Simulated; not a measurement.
# AlLiSi, PBE: a self-consistent calculation at fixed positions

Program: an electronic-structure code (development build), plane waves with its own PAW datasets. The cell matches entry 8103924 of the Crystallography Open Database, at 1.010 times its volume per atom.

## Input

Lengths are in Å, energies in eV and positions fractional. Keys for the starting density, mixing and convergence are left out.

```yaml
crystal:
  lattice:
    - [0.0, 2.97475, 2.97475]
    - [2.97475, 0.0, 2.97475]
    - [2.97475, 2.97475, 0.0]
  atoms:
    - { symbol: Al, position: [0.0, 0.0, 0.0] }
    - { symbol: Li, position: [0.5, 0.5, 0.5] }
    - { symbol: Si, position: [0.25, 0.25, 0.25] }
kpoints:
  mp_grid: { grid: [5, 5, 5], shift: [0.0, 0.0, 0.0] }
magnetization:
  spin_polarized: false
scf:
  occupations: { method: fermi_dirac }
  lower_state_search: "off"
hamiltonian:
  pseudopotentials: { kind: paw }
  xc: pbe
basis:
  ecutwfc: 420
```

## Result

- Free energy: -1378.6170 eV per cell, -459.5390 eV per atom (its zero depends on the PAW datasets)
- Energy extrapolated to zero smearing: -1378.6137 eV per cell
- Valence electrons: 10
- k-points at the start of the run: 10
- Spin: not polarised

Electrons near each atom are the smooth valence density's integral over a sphere (radii in Å: Al 1.40, Li 1.40, Si 1.40). The spheres may overlap, only waves up to 11 Å⁻¹ are summed, and the values aren't ionic charges.

| Atom | Electrons |
|---|---|
| Al 1 | 2.07 |
| Li 2 | 2.90 |
| Si 3 | 3.44 |

Long-wave Fourier components of the smooth valence density, as its integral over the cell times exp(-iG·r), in electrons:

| h k l | d, Å | Re | Im |
|---|---|---|---|
| 0 1 0 | 3.435 | -1.19 | -1.58 |
| 1 0 0 | 3.435 | -1.19 | -1.58 |
| 0 0 1 | 3.435 | -1.19 | -1.58 |
| 1 1 1 | 3.435 | -1.19 | 1.58 |
| 0 1 1 | 2.975 | 1.21 | 0.00 |
| 1 0 1 | 2.975 | 1.21 | 0.00 |
| 1 1 0 | 2.975 | 1.21 | 0.00 |
| 1 -1 0 | 2.103 | 1.51 | 0.00 |
| 0 1 -1 | 2.103 | 1.51 | 0.00 |
| 1 0 -1 | 2.103 | 1.51 | 0.00 |
| 1 2 1 | 2.103 | 1.51 | 0.00 |
| 2 1 1 | 2.103 | 1.51 | 0.00 |
| 1 1 2 | 2.103 | 1.51 | 0.00 |
| 1 -1 1 | 1.794 | -1.59 | 0.20 |

This state isn't known to be the ground state.
